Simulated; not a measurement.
# S6Al4, PBE: a self-consistent calculation at fixed positions

Program: an electronic-structure code (development build), plane waves with its own PAW datasets. The cell is a known structure type with other elements put in, at an estimated volume. It was generated, and needn't be a real material.

## Input

Lengths are in Å, energies in eV and positions fractional. Keys for the starting density, mixing and convergence are left out.

```yaml
crystal:
  lattice:
    - [0.0, 6.480698, 0.0]
    - [5.623667, -3.240349, 0.0]
    - [3.640958, 0.0, -6.035697]
  atoms:
    - { symbol: S, position: [0.75, 0.3334, 0.0] }
    - { symbol: S, position: [0.5834, 0.3334, 0.5] }
    - { symbol: S, position: [0.0833, 0.0, 0.0] }
    - { symbol: S, position: [0.9167, 0.0, 0.5] }
    - { symbol: S, position: [0.4166, 0.6666, 0.0] }
    - { symbol: S, position: [0.25, 0.6666, 0.5] }
    - { symbol: Al, position: [0.4583, 0.0832, 0.875] }
    - { symbol: Al, position: [0.6249, 0.0832, 0.375] }
    - { symbol: Al, position: [0.125, 0.4166, 0.875] }
    - { symbol: Al, position: [0.2916, 0.4166, 0.375] }
kpoints:
  mp_grid: { grid: [4, 4, 3], shift: [0.0, 0.0, 0.0] }
magnetization:
  spin_polarized: false
scf:
  occupations: { method: gaussian, width: 0.017 }
  lower_state_search: "off"
hamiltonian:
  pseudopotentials: { kind: paw }
  xc: pbe
basis:
  ecutwfc: 420
```

## Result

- Free energy: -7572.5578 eV per cell, -757.2558 eV per atom (its zero depends on the PAW datasets)
- Energy extrapolated to zero smearing: -7572.5578 eV per cell
- Valence electrons: 48
- k-points at the start of the run: 17
- Spin: not polarised

Electrons near each atom are the smooth valence density's integral over a sphere (radii in Å: S 1.32, Al 1.40). The spheres may overlap, only waves up to 11 Å⁻¹ are summed, and the values aren't ionic charges.

| Atom | Electrons |
|---|---|
| S 1 | 5.51 |
| S 2 | 5.51 |
| S 3 | 5.35 |
| S 4 | 5.35 |
| S 5 | 5.51 |
| S 6 | 5.51 |
| Al 7 | 2.40 |
| Al 8 | 2.40 |
| Al 9 | 2.39 |
| Al 10 | 2.39 |

Long-wave Fourier components of the smooth valence density, as the integral over the cell of the density times exp(-iG·r), in electrons:

| h k l | d, Å | Re | Im |
|---|---|---|---|
| 1 0 0 | 5.377 | -1.72 | -2.03 |
| 1 -1 0 | 5.377 | -1.72 | 2.03 |
| 0 1 0 | 4.815 | 0.30 | -2.89 |
| 1 0 1 | 4.753 | 1.38 | -0.20 |
| 1 -1 -1 | 4.753 | -1.38 | -0.20 |
| 1 0 -1 | 3.540 | -0.05 | -0.75 |
| 1 -1 1 | 3.540 | 0.05 | -0.75 |
| 0 1 2 | 3.496 | 1.46 | -0.01 |
| 1 1 1 | 3.245 | -0.02 | -10.4 |
| 1 -2 -1 | 3.245 | 0.02 | -10.4 |
| 2 -1 0 | 3.240 | 10.3 | 0.00 |
| 1 0 2 | 3.031 | 0.35 | -0.47 |
| 1 -1 -2 | 3.031 | 0.35 | 0.47 |
| 0 0 2 | 3.018 | 16.3 | 1.92 |

This state isn't known to be the ground state.
